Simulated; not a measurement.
# AuMg, PBE: a self-consistent calculation at fixed positions

Program: an electronic-structure code (development build), plane waves with its own PAW datasets. The cell is a known structure type with other elements put in, at an estimated volume. It was generated, and needn't be a real material.

## Input

Lengths are in Å, energies in eV and positions fractional. Keys for the starting density, mixing and convergence are left out.

```yaml
crystal:
  lattice:
    - [3.351446, 0.0, 0.0]
    - [0.0, 3.351446, 0.0]
    - [0.0, 0.0, 3.351446]
  atoms:
    - { symbol: Au, position: [0.0, 0.0, 0.0] }
    - { symbol: Mg, position: [0.5, 0.5, 0.5] }
kpoints:
  mp_grid: { grid: [5, 5, 5], shift: [0.5, 0.5, 0.5] }
magnetization:
  spin_polarized: false
scf:
  occupations: { method: methfessel_paxton, width: 0.06 }
  lower_state_search: "off"
hamiltonian:
  pseudopotentials: { kind: paw }
  xc: pbe
basis:
  ecutwfc: 420
```

## Result

- Free energy: -15074.3301 eV per cell, -7537.1651 eV per atom (its zero depends on the PAW datasets)
- Energy extrapolated to zero smearing: -15074.3298 eV per cell
- Valence electrons: 29
- k-points at the start of the run: 10
- Spin: not polarised

Electrons near each atom are the smooth valence density's integral over a sphere (radii in Å: Au 1.40, Mg 1.40). The spheres may overlap, only waves up to 11 Å⁻¹ are summed, and the values aren't ionic charges.

| Atom | Electrons |
|---|---|
| Au 1 | 17.84 |
| Mg 2 | 8.95 |

Long-wave Fourier components of the smooth valence density, as its integral over the cell times exp(-iG·r), in electrons:

| h k l | d, Å | Re | Im |
|---|---|---|---|
| 0 0 1 | 3.351 | 5.41 | 0.00 |
| 0 1 0 | 3.351 | 5.41 | 0.00 |
| 1 0 0 | 3.351 | 5.41 | 0.00 |
| 0 1 1 | 2.370 | 15.3 | 0.00 |
| 0 1 -1 | 2.370 | 15.3 | 0.00 |
| 1 0 1 | 2.370 | 15.3 | 0.00 |
| 1 0 -1 | 2.370 | 15.3 | 0.00 |
| 1 1 0 | 2.370 | 15.3 | 0.00 |
| 1 -1 0 | 2.370 | 15.3 | 0.00 |
| 1 1 1 | 1.935 | 0.97 | 0.00 |
| 1 1 -1 | 1.935 | 0.97 | 0.00 |
| 1 -1 1 | 1.935 | 0.97 | 0.00 |
| 1 -1 -1 | 1.935 | 0.97 | 0.00 |
| 0 0 2 | 1.676 | 10.1 | 0.00 |

This state isn't known to be the ground state.
